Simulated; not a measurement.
# Pb4Mg4Ba2, LDA: a self-consistent calculation at fixed positions

Program: an electronic-structure code (development build), plane waves with its own PAW datasets. The cell is disordered. It was generated, and needn't be a real material.

## Input

Lengths are in Å, energies in eV and positions fractional. Keys for the starting density, mixing and convergence are left out.

```yaml
crystal:
  lattice:
    - [7.53973, 0.496288, 0.830901]
    - [0.312359, 7.247519, 0.464266]
    - [1.004706, -0.145128, 6.02292]
  atoms:
    - { symbol: Pb, position: [0.424768, 0.301101, 0.028242] }
    - { symbol: Pb, position: [0.618307, 0.602745, 0.593164] }
    - { symbol: Mg, position: [0.461037, 0.275996, 0.506631] }
    - { symbol: Mg, position: [0.743978, 0.447244, 0.131161] }
    - { symbol: Mg, position: [0.714965, 0.902482, 0.811569] }
    - { symbol: Mg, position: [0.324884, 0.976248, 0.830402] }
    - { symbol: Ba, position: [0.116379, 0.609027, 0.754612] }
    - { symbol: Ba, position: [0.84354, 0.986588, 0.254293] }
    - { symbol: Pb, position: [0.248943, 0.009558, 0.373329] }
    - { symbol: Pb, position: [0.867115, 0.264674, 0.680108] }
kpoints:
  mp_grid: { grid: [3, 3, 3], shift: [0.0, 0.0, 0.5] }
magnetization:
  spin_polarized: false
scf:
  occupations: { method: fermi_dirac }
  lower_state_search: "off"
hamiltonian:
  pseudopotentials: { kind: paw }
  xc: lda
basis:
  ecutwfc: 420
```

## Result

- Free energy: -65575.2578 eV per cell, -6557.5258 eV per atom (its zero depends on the PAW datasets)
- Energy extrapolated to zero smearing: -65575.1592 eV per cell
- Valence electrons: 116
- k-points at the start of the run: 14
- Spin: not polarised

Electrons near each atom are the smooth valence density's integral over a sphere (radii in Å: Pb 1.40, Mg 1.40, Ba 1.40). The spheres may overlap, only waves up to 11 Å⁻¹ are summed, and the values aren't ionic charges.

| Atom | Electrons |
|---|---|
| Pb 1 | 12.11 |
| Pb 2 | 12.14 |
| Mg 3 | 8.98 |
| Mg 4 | 8.90 |
| Mg 5 | 8.95 |
| Mg 6 | 8.91 |
| Ba 7 | 7.38 |
| Ba 8 | 7.42 |
| Pb 9 | 12.11 |
| Pb 10 | 12.12 |

Long-wave Fourier components of the smooth valence density, as its integral over the cell times exp(-iG·r), in electrons:

| h k l | d, Å | Re | Im |
|---|---|---|---|
| 1 0 0 | 7.279 | -16.8 | 8.64 |
| 0 1 0 | 7.220 | 5.68 | -17.0 |
| 0 0 1 | 5.881 | -6.58 | 16.4 |
| 1 1 0 | 5.422 | 2.92 | -8.83 |
| 1 0 1 | 5.319 | -5.81 | 0.08 |
| 1 -1 0 | 4.874 | 7.47 | -22.6 |
| 0 1 1 | 4.596 | -7.62 | -5.00 |
| 0 1 -1 | 4.524 | 5.67 | 2.28 |
| 1 1 1 | 4.484 | -4.67 | 7.99 |
| 1 -1 1 | 4.105 | -20.0 | -11.3 |
| 1 0 -1 | 4.075 | 4.84 | 0.89 |
| 2 0 0 | 3.640 | -17.5 | 12.9 |
| 1 1 -1 | 3.625 | -7.28 | 16.5 |
| 0 2 0 | 3.610 | 9.43 | 10.2 |

This state isn't known to be the ground state.
